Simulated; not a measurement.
# SnSe3SCu2Hg, a composed functional: a self-consistent calculation at fixed positions

Program: an electronic-structure code (development build), plane waves with its own PAW datasets. The cell is a crystal's, with a point defect. It was generated, and needn't be a real material.

## Input

Lengths are in Å, energies in eV and positions fractional. Keys for the starting density, mixing and convergence are left out.

```yaml
crystal:
  lattice:
    - [0.050548, 5.721799, -0.090859]
    - [5.665738, 0.050548, -0.034118]
    - [2.89156, 2.975164, -5.517812]
  atoms:
    - { symbol: Sn, position: [0.511334, 0.52732, 0.965922] }
    - { symbol: Se, position: [0.364791, 0.383735, 0.714711] }
    - { symbol: Se, position: [0.605818, 0.102062, 0.27182] }
    - { symbol: Se, position: [0.885702, 0.854318, 0.691565] }
    - { symbol: S, position: [0.097342, 0.61829, 0.254264] }
    - { symbol: Cu, position: [0.775613, 0.262812, 0.49396] }
    - { symbol: Cu, position: [0.330647, 0.778904, 0.450893] }
    - { symbol: Hg, position: [0.031116, 0.021063, 0.997205] }
kpoints:
  mp_grid: { grid: [4, 4, 4], shift: [0.0, 0.0, 0.0] }
magnetization:
  spin_polarized: false
scf:
  occupations: { method: fermi_dirac }
  lower_state_search: "off"
hamiltonian:
  pseudopotentials: { kind: paw }
  xc: { exchange: slater, correlation: pbe }
basis:
  ecutwfc: 420
```

## Result

- Free energy: -49186.3385 eV per cell, -6148.2923 eV per atom (its zero depends on the PAW datasets)
- Energy extrapolated to zero smearing: -49186.3329 eV per cell
- Valence electrons: 126
- k-points at the start of the run: 36
- Spin: not polarised

Electrons near each atom are the smooth valence density's integral over a sphere (radii in Å: Sn 1.40, Se 1.40, S 1.32, Cu 1.40, Hg 1.40). The spheres may overlap, only waves up to 11 Å⁻¹ are summed, and the values aren't ionic charges.

| Atom | Electrons |
|---|---|
| Sn 1 | 12.41 |
| Se 2 | 15.38 |
| Se 3 | 15.56 |
| Se 4 | 15.22 |
| S 5 | 5.38 |
| Cu 6 | 18.70 |
| Cu 7 | 19.18 |
| Hg 8 | 18.87 |

Long-wave Fourier components of the smooth valence density, as its integral over the cell times exp(-iG·r), in electrons:

| h k l | d, Å | Re | Im |
|---|---|---|---|
| 0 0 1 | 5.453 | -15.8 | 5.02 |
| 1 0 1 | 5.133 | 13.8 | 1.05 |
| 0 1 1 | 5.051 | -0.21 | -12.8 |
| 0 1 0 | 5.003 | 13.1 | -3.99 |
| 1 0 0 | 4.999 | -6.17 | 4.17 |
| 1 1 1 | 4.060 | -14.2 | -1.47 |
| 1 -1 0 | 3.990 | 1.95 | 5.33 |
| 1 1 2 | 3.306 | 65.0 | -38.6 |
| 1 -1 1 | 3.242 | 47.2 | 37.2 |
| 1 1 0 | 3.209 | 42.3 | 16.9 |
| 1 -1 -1 | 3.199 | 42.9 | -47.4 |
| 1 0 2 | 3.113 | 13.9 | -12.5 |
| 0 1 2 | 3.076 | -1.32 | 1.31 |
| 0 1 -1 | 3.043 | 3.70 | 10.6 |

This state isn't known to be the ground state.
